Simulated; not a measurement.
# Dy2Ge4, PBEsol +U with spin-orbit coupling: a self-consistent calculation at fixed positions

Program: an electronic-structure code (development build), plane waves with its own PAW datasets. The cell is a known structure type with other elements put in, at an estimated volume. It was generated, and needn't be a real material.

## Input

Lengths are in Å, energies in eV and positions fractional. Keys for the starting density, mixing and convergence are left out.

```yaml
crystal:
  lattice:
    - [0.0, 3.864771, 3.864771]
    - [3.864771, 0.0, 3.864771]
    - [3.864771, 3.864771, 0.0]
  atoms:
    - { symbol: Dy, position: [0.0, 0.0, 0.0], spin: 5, spin_axis: [0.70711, 0.70711, 0.0] }
    - { symbol: Dy, position: [0.25, 0.25, 0.25], spin: 5, spin_axis: [0.70711, 0.70711, 0.0] }
    - { symbol: Ge, position: [0.625, 0.625, 0.625] }
    - { symbol: Ge, position: [0.125, 0.625, 0.625] }
    - { symbol: Ge, position: [0.625, 0.625, 0.125] }
    - { symbol: Ge, position: [0.625, 0.125, 0.625] }
kpoints:
  mp_grid: { grid: [4, 4, 4], shift: [0.0, 0.0, 0.0] }
magnetization:
  noncollinear: true
  spin_orbit: true
scf:
  occupations: { method: fermi_dirac }
hamiltonian:
  pseudopotentials: { kind: paw_fr }
  xc: pbesol
  hubbard:
    projectors: all-electron-ortho-atomic
    sites: [{ species: Dy, l: f, u_eff: 2.59 }]
basis:
  ecutwfc: 420
```

## Result

- Free energy: -38032.2432 eV per cell, -6338.7072 eV per atom (its zero depends on the PAW datasets)
- Energy extrapolated to zero smearing: -38032.1178 eV per cell
- Valence electrons: 96
- k-points at the start of the run: 64 (the crystal's symmetry wasn't imposed)
- Spin: spinor wavefunctions
- Total spin moment of the cell: about (6.5, 6.4, 0.0) μB

Electrons near each atom are the smooth valence density's integral over a sphere (radii in Å: Dy 1.40, Ge 1.40). The spheres may overlap, only waves up to 11 Å⁻¹ are summed, and the values aren't ionic charges. The spin moments are the program's own, under a smooth weight round each atom that overlaps its neighbours', so an atom can show some of a neighbour's spin and they needn't add up to the total.

| Atom | Electrons | Spin moment (x, y, z), μB |
|---|---|---|
| Dy 1 | 17.85 | 3.13, 2.96, -1.19 |
| Dy 2 | 17.85 | 3.01, 3.09, 1.20 |
| Ge 3 | 13.09 | 0.00, 0.00, 0.00 |
| Ge 4 | 13.09 | 0.00, 0.00, 0.00 |
| Ge 5 | 13.09 | 0.00, 0.00, 0.00 |
| Ge 6 | 13.09 | 0.00, 0.00, 0.00 |

Eigenvalues of the Hubbard occupation matrices (spin and orbital together):

- Dy 1 4f: 0.01 0.01 0.01 0.02 0.28 0.99 0.99 1.00 1.00 1.00 1.00 1.00 1.00 1.00
- Dy 2 4f: 0.01 0.01 0.01 0.02 0.28 0.99 0.99 1.00 1.00 1.00 1.00 1.00 1.00 1.00

Long-wave Fourier components of the smooth valence density, as its integral over the cell times exp(-iG·r), in electrons:

| h k l | d, Å | Re | Im |
|---|---|---|---|
| 0 1 0 | 4.463 | -0.67 | 0.67 |
| 1 0 0 | 4.463 | -0.67 | 0.67 |
| 1 1 1 | 4.463 | -0.67 | -0.67 |
| 0 0 1 | 4.463 | -0.67 | 0.67 |
| 0 1 -1 | 2.733 | 23.3 | 0.00 |
| 1 0 -1 | 2.733 | 23.3 | 0.00 |
| 1 1 2 | 2.733 | 23.3 | 0.00 |
| 1 2 1 | 2.733 | 23.3 | 0.00 |
| 1 -1 0 | 2.733 | 23.3 | 0.00 |
| 2 1 1 | 2.733 | 23.3 | 0.00 |
| 0 1 2 | 2.330 | 21.8 | 21.8 |
| 0 2 1 | 2.330 | 21.8 | 21.8 |
| 1 0 2 | 2.330 | 21.8 | 21.8 |
| 1 2 2 | 2.330 | 21.8 | -21.8 |

This state isn't known to be the ground state. An open f shell has many self-consistent states, and a run often ends in a higher one.
